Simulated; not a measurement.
# Th2Te2, r2SCAN: a self-consistent calculation at fixed positions

Program: an electronic-structure code (development build), plane waves with its own PAW datasets. The cell is strained, with displaced atoms. It was generated, and needn't be a real material.

## Input

Lengths are in Å, energies in eV and positions fractional. Keys for the starting density, mixing and convergence are left out.

```yaml
crystal:
  lattice:
    - [7.500512, 0.006017, 0.012326]
    - [0.003008, 3.781737, 0.009041]
    - [0.006163, 0.009041, 3.772505]
  atoms:
    - { symbol: Th, position: [0.008915, 0.021498, 0.038421] }
    - { symbol: Th, position: [0.473157, 0.042642, 0.998446] }
    - { symbol: Te, position: [0.240896, 0.508286, 0.512115] }
    - { symbol: Te, position: [0.761393, 0.531651, 0.493384] }
kpoints:
  mp_grid: { grid: [3, 5, 5], shift: [0.5, 0.5, 0.0] }
magnetization:
  spin_polarized: false
scf:
  occupations: { method: fermi_dirac }
  lower_state_search: "off"
hamiltonian:
  pseudopotentials: { kind: paw }
  xc: r2scan
basis:
  ecutwfc: 500
```

## Result

- Free energy: -40483.0940 eV per cell, -10120.7735 eV per atom (its zero depends on the PAW datasets)
- Energy extrapolated to zero smearing: -40483.0638 eV per cell
- Valence electrons: 56
- k-points at the start of the run: 38
- Spin: not polarised

Electrons near each atom are the smooth valence density's integral over a sphere (radii in Å: Th 1.40, Te 1.40). The spheres may overlap, only waves up to 11 Å⁻¹ are summed, and the values aren't ionic charges.

| Atom | Electrons |
|---|---|
| Th 1 | 8.65 |
| Th 2 | 8.60 |
| Te 3 | 14.42 |
| Te 4 | 14.31 |

Long-wave Fourier components of the smooth valence density, as its integral over the cell times exp(-iG·r), in electrons:

| h k l | d, Å | Re | Im |
|---|---|---|---|
| 1 0 0 | 7.500 | 2.01 | -2.22 |
| 0 1 0 | 3.782 | -11.1 | 0.50 |
| 0 0 1 | 3.772 | -11.3 | -0.94 |
| 2 0 0 | 3.750 | -11.3 | 1.58 |
| 1 1 0 | 3.379 | -2.90 | -0.13 |
| 1 -1 0 | 3.375 | 0.68 | -1.70 |
| 1 0 1 | 3.375 | -0.21 | -2.31 |
| 1 0 -1 | 3.366 | -2.54 | 0.03 |
| 0 1 1 | 2.677 | 22.2 | -4.20 |
| 2 1 0 | 2.665 | 21.9 | -2.79 |
| 0 1 -1 | 2.664 | 22.1 | -2.27 |
| 2 0 1 | 2.664 | 22.0 | -0.55 |
| 2 -1 0 | 2.661 | 21.8 | 3.53 |
| 2 0 -1 | 2.655 | 21.8 | 1.30 |

This state isn't known to be the ground state.
